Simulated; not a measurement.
# PdMo2B2, r2SCAN: a self-consistent calculation at fixed positions

Program: an electronic-structure code (development build), plane waves with its own PAW datasets. The cell is a known structure type with other elements put in, then strained and with its atoms displaced. It was generated, and needn't be a real material.

## Input

Lengths are in Å, energies in eV and positions fractional. Keys for the starting density, mixing and convergence are left out.

```yaml
crystal:
  lattice:
    - [0.006227, -0.018179, 3.223086]
    - [3.720789, -2.418154, 1.63147]
    - [3.672653, 2.353034, -1.617627]
  atoms:
    - { symbol: Pd, position: [0.968926, 0.999976, 0.004954] }
    - { symbol: Mo, position: [0.525626, 0.689286, 0.714382] }
    - { symbol: Mo, position: [0.518607, 0.270016, 0.307127] }
    - { symbol: B, position: [0.814937, 0.717159, 0.303181] }
    - { symbol: B, position: [0.213513, 0.284587, 0.680431] }
kpoints:
  mp_grid: { grid: [7, 5, 5], shift: [0.0, 0.5, 0.5] }
magnetization:
  spin_polarized: false
scf:
  occupations: { method: fermi_dirac, width: 0.0133 }
  lower_state_search: "off"
hamiltonian:
  pseudopotentials: { kind: paw }
  xc: r2scan
basis:
  ecutwfc: 500
```

## Result

- Free energy: -17234.6803 eV per cell, -3446.9361 eV per atom (its zero depends on the PAW datasets)
- Energy extrapolated to zero smearing: -17234.6794 eV per cell
- Valence electrons: 52
- k-points at the start of the run: 88
- Spin: not polarised

Electrons near each atom are the smooth valence density's integral over a sphere (radii in Å: Pd 1.40, Mo 1.40, B 1.15). The spheres may overlap, only waves up to 11 Å⁻¹ are summed, and the values aren't ionic charges.

| Atom | Electrons |
|---|---|
| Pd 1 | 18.16 |
| Mo 2 | 12.75 |
| Mo 3 | 12.80 |
| B 4 | 3.12 |
| B 5 | 3.12 |

Long-wave Fourier components of the smooth valence density, as its integral over the cell times exp(-iG·r), in electrons:

| h k l | d, Å | Re | Im |
|---|---|---|---|
| 0 1 0 | 4.030 | 8.23 | -0.63 |
| 0 0 1 | 3.966 | 6.78 | -0.12 |
| 0 1 1 | 3.696 | 0.99 | -1.22 |
| 1 1 0 | 2.958 | 12.1 | 2.50 |
| 1 0 -1 | 2.950 | 13.2 | 2.65 |
| 1 1 -1 | 2.681 | -2.54 | 1.54 |
| 1 0 0 | 2.654 | -2.22 | 3.84 |
| 0 1 -1 | 2.376 | 19.0 | 2.62 |
| 0 2 1 | 2.204 | 15.6 | 1.10 |
| 1 2 0 | 2.184 | 17.1 | 2.67 |
| 0 1 2 | 2.172 | 14.9 | -0.63 |
| 1 -1 -1 | 2.163 | 16.3 | 0.20 |
| 1 0 -2 | 2.157 | 16.5 | 1.97 |
| 1 1 1 | 2.149 | 17.0 | 0.66 |

This state isn't known to be the ground state.
